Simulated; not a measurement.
# KO2Pr, r2SCAN: a self-consistent calculation at fixed positions

Program: an electronic-structure code (development build), plane waves with its own PAW datasets. The cell is a known structure type with other elements put in, at an estimated volume. It was generated, and needn't be a real material.

## Input

Lengths are in Å, energies in eV and positions fractional. Keys for the starting density, mixing and convergence are left out.

```yaml
crystal:
  lattice:
    - [3.548245, 0.0, 0.0]
    - [-1.774123, 3.072874, 0.0]
    - [0.0, -2.048579, 6.406838]
  atoms:
    - { symbol: K, position: [0.0, 0.0, 0.0] }
    - { symbol: O, position: [0.24, 0.48, 0.72] }
    - { symbol: O, position: [0.76, 0.52, 0.28] }
    - { symbol: Pr, position: [0.5, 0.0, 0.5] }
kpoints:
  mp_grid: { grid: [6, 6, 3], shift: [0.0, 0.5, 0.0] }
magnetization:
  spin_polarized: false
scf:
  occupations: { method: fermi_dirac, width: 0.0263 }
  lower_state_search: standard
hamiltonian:
  pseudopotentials: { kind: paw }
  xc: r2scan
basis:
  ecutwfc: 500
```

## Result

- Free energy: -9632.7427 eV per cell, -2408.1857 eV per atom (its zero depends on the PAW datasets)
- Energy extrapolated to zero smearing: -9632.7372 eV per cell
- Valence electrons: 34
- k-points at the start of the run: 33
- Spin: not polarised

Electrons near each atom are the smooth valence density's integral over a sphere (radii in Å: K 1.40, O 0.95, Pr 1.40). The spheres may overlap, only waves up to 11 Å⁻¹ are summed, and the values aren't ionic charges.

| Atom | Electrons |
|---|---|
| K 1 | 7.92 |
| O 2 | 5.63 |
| O 3 | 5.63 |
| Pr 4 | 10.40 |

Long-wave Fourier components of the smooth valence density, as its integral over the cell times exp(-iG·r), in electrons:

| h k l | d, Å | Re | Im |
|---|---|---|---|
| 0 0 1 | 6.407 | -4.91 | 0.00 |
| 0 0 2 | 3.203 | 2.59 | 0.00 |
| 0 1 -1 | 3.034 | 0.04 | 0.00 |
| 1 0 0 | 3.034 | 0.04 | 0.00 |
| 1 -1 0 | 3.034 | 0.04 | 0.00 |
| 0 1 0 | 2.927 | 1.43 | 0.00 |
| 1 -1 1 | 2.927 | 1.43 | 0.00 |
| 1 0 -1 | 2.927 | 1.43 | 0.00 |
| 1 0 1 | 2.589 | 16.8 | 0.00 |
| 1 -1 -1 | 2.589 | 16.8 | 0.00 |
| 0 1 -2 | 2.589 | 16.8 | 0.00 |
| 0 1 1 | 2.400 | 2.43 | 0.00 |
| 1 0 -2 | 2.400 | 2.43 | 0.00 |
| 1 -1 2 | 2.400 | 2.43 | 0.00 |

This state isn't known to be the ground state.
